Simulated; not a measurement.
# Tl3Sm3Mg3, a composed functional: a self-consistent calculation at fixed positions

Program: an electronic-structure code (development build), plane waves with its own PAW datasets. The cell matches entry 7222794 of the Crystallography Open Database, at 1.016 times its volume per atom.

## Input

Lengths are in Å, energies in eV and positions fractional. Keys for the starting density, mixing and convergence are left out.

```yaml
crystal:
  lattice:
    - [3.822123, 6.62011, 0.0]
    - [-3.822123, 6.62011, 0.0]
    - [0.0, 0.0, 4.684577]
  atoms:
    - { symbol: Tl, position: [0.3333, 0.3334, 0.5] }
    - { symbol: Tl, position: [0.6667, 0.6666, 0.5] }
    - { symbol: Tl, position: [0.0, 0.0, 0.0] }
    - { symbol: Sm, position: [0.57295, 0.42705, 0.0] }
    - { symbol: Sm, position: [0.42705, 0.0, 0.0] }
    - { symbol: Sm, position: [0.0, 0.57295, 0.0] }
    - { symbol: Mg, position: [0.2437, 0.7563, 0.5] }
    - { symbol: Mg, position: [0.7563, 0.0, 0.5] }
    - { symbol: Mg, position: [0.0, 0.2437, 0.5] }
kpoints:
  mp_grid: { grid: [3, 3, 4], shift: [0.0, 0.0, 0.5] }
magnetization:
  spin_polarized: false
scf:
  occupations: { method: cold, width: 0.0285 }
hamiltonian:
  pseudopotentials: { kind: paw }
  xc: { exchange: r2scan, correlation: pbe }
basis:
  ecutwfc: 500
```

## Result

- Free energy: -64909.3023 eV per cell, -7212.1447 eV per atom (its zero depends on the PAW datasets)
- Energy extrapolated to zero smearing: -64909.3036 eV per cell
- Valence electrons: 117
- k-points at the start of the run: 18 (the crystal's symmetry wasn't imposed)
- Spin: not polarised

Electrons near each atom are the smooth valence density's integral over a sphere (radii in Å: Tl 1.40, Sm 1.40, Mg 1.40). The spheres may overlap, only waves up to 11 Å⁻¹ are summed, and the values aren't ionic charges.

| Atom | Electrons |
|---|---|
| Tl 1 | 11.51 |
| Tl 2 | 11.51 |
| Tl 3 | 11.47 |
| Sm 4 | 13.67 |
| Sm 5 | 13.67 |
| Sm 6 | 13.67 |
| Mg 7 | 8.90 |
| Mg 8 | 8.91 |
| Mg 9 | 8.90 |

Long-wave Fourier components of the smooth valence density, as its integral over the cell times exp(-iG·r), in electrons:

| h k l | d, Å | Re | Im |
|---|---|---|---|
| 0 1 0 | 6.620 | -1.13 | 0.00 |
| 1 0 0 | 6.620 | -1.12 | 0.00 |
| 1 1 0 | 6.620 | -1.12 | 0.00 |
| 0 0 1 | 4.685 | 0.81 | 0.00 |
| 0 1 1 | 3.824 | 0.59 | 0.00 |
| 0 1 -1 | 3.824 | 0.59 | 0.00 |
| 1 0 1 | 3.824 | 0.57 | -0.01 |
| 1 0 -1 | 3.824 | 0.58 | 0.00 |
| 1 1 1 | 3.824 | 0.57 | -0.01 |
| 1 1 -1 | 3.824 | 0.58 | 0.00 |
| 1 -1 0 | 3.822 | 6.51 | -2.73 |
| 1 2 0 | 3.822 | 6.51 | -2.73 |
| 2 1 0 | 3.822 | 6.49 | 2.71 |
| 0 2 0 | 3.310 | 13.6 | 0.00 |

This state isn't known to be the ground state.
